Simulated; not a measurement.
# Cd2Sb4S6Br4, PBE: a self-consistent calculation at fixed positions

Program: an electronic-structure code (development build), plane waves with its own PAW datasets. The cell is a known structure type with other elements put in, then strained and with its atoms displaced. It was generated, and needn't be a real material.

## Input

Lengths are in Å, energies in eV and positions fractional. Keys for the starting density, mixing and convergence are left out.

```yaml
crystal:
  lattice:
    - [0.054588, 3.792105, 0.031092]
    - [9.810325, -1.753698, 0.0295]
    - [-4.337, 1.751498, -9.949919]
  atoms:
    - { symbol: Cd, position: [0.390472, 0.139395, 0.444179] }
    - { symbol: Cd, position: [0.664499, 0.841287, 0.559729] }
    - { symbol: Sb, position: [0.104159, 0.300799, 0.188817] }
    - { symbol: Sb, position: [0.945116, 0.68088, 0.777892] }
    - { symbol: Sb, position: [0.635147, 0.308871, 0.883447] }
    - { symbol: Sb, position: [0.270989, 0.680081, 0.079014] }
    - { symbol: S, position: [0.357444, 0.505932, 0.875999] }
    - { symbol: S, position: [0.702606, 0.464021, 0.116017] }
    - { symbol: S, position: [0.092135, 0.200969, 0.98872] }
    - { symbol: S, position: [0.891365, 0.806137, 0.997361] }
    - { symbol: S, position: [0.445484, 0.163942, 0.225792] }
    - { symbol: S, position: [0.549857, 0.862575, 0.796509] }
    - { symbol: Br, position: [0.24622, 0.074292, 0.657158] }
    - { symbol: Br, position: [0.755673, 0.911528, 0.323827] }
    - { symbol: Br, position: [0.868826, 0.346982, 0.537777] }
    - { symbol: Br, position: [0.085778, 0.668642, 0.45775] }
kpoints:
  mp_grid: { grid: [5, 2, 2], shift: [0.5, 0.5, 0.5] }
magnetization:
  spin_polarized: false
scf:
  occupations: { method: fermi_dirac, width: 0.0613 }
  lower_state_search: "off"
hamiltonian:
  pseudopotentials: { kind: paw }
  xc: pbe
basis:
  ecutwfc: 420
```

## Result

- Free energy: -58992.6240 eV per cell, -3687.0390 eV per atom (its zero depends on the PAW datasets)
- Energy extrapolated to zero smearing: -58992.6236 eV per cell
- Valence electrons: 164
- k-points at the start of the run: 10
- Spin: not polarised

Electrons near each atom are the smooth valence density's integral over a sphere (radii in Å: Cd 1.40, Sb 1.40, S 1.32, Br 1.40). The spheres may overlap, only waves up to 11 Å⁻¹ are summed, and the values aren't ionic charges.

| Atom | Electrons |
|---|---|
| Cd 1 | 18.81 |
| Cd 2 | 18.88 |
| Sb 3 | 13.71 |
| Sb 4 | 13.23 |
| Sb 5 | 13.13 |
| Sb 6 | 13.18 |
| S 7 | 5.64 |
| S 8 | 5.41 |
| S 9 | 5.84 |
| S 10 | 5.56 |
| S 11 | 5.54 |
| S 12 | 5.35 |
| Br 13 | 6.17 |
| Br 14 | 6.14 |
| Br 15 | 6.16 |
| Br 16 | 6.24 |

Long-wave Fourier components of the smooth valence density, as the integral over the cell of the density times exp(-iG·r), in electrons:

| h k l | d, Å | Re | Im |
|---|---|---|---|
| 0 0 1 | 9.944 | -2.50 | 3.78 |
| 0 1 0 | 8.992 | 4.71 | -0.49 |
| 0 1 -1 | 8.632 | -12.2 | -0.73 |
| 0 1 1 | 5.631 | -51.4 | -4.77 |
| 0 1 -2 | 5.368 | -6.76 | 1.25 |
| 0 0 2 | 4.972 | 18.6 | -1.45 |
| 0 2 -1 | 4.911 | -1.58 | 2.28 |
| 0 2 0 | 4.496 | -42.1 | -0.96 |
| 0 2 -2 | 4.316 | -17.3 | -4.89 |
| 0 1 2 | 3.755 | 22.3 | 4.56 |
| 1 0 0 | 3.728 | -7.64 | -0.18 |
| 1 -1 1 | 3.677 | 7.56 | 3.50 |
| 0 1 -3 | 3.623 | -3.55 | 6.14 |
| 1 0 1 | 3.596 | -7.06 | -8.89 |

This state isn't known to be the ground state.
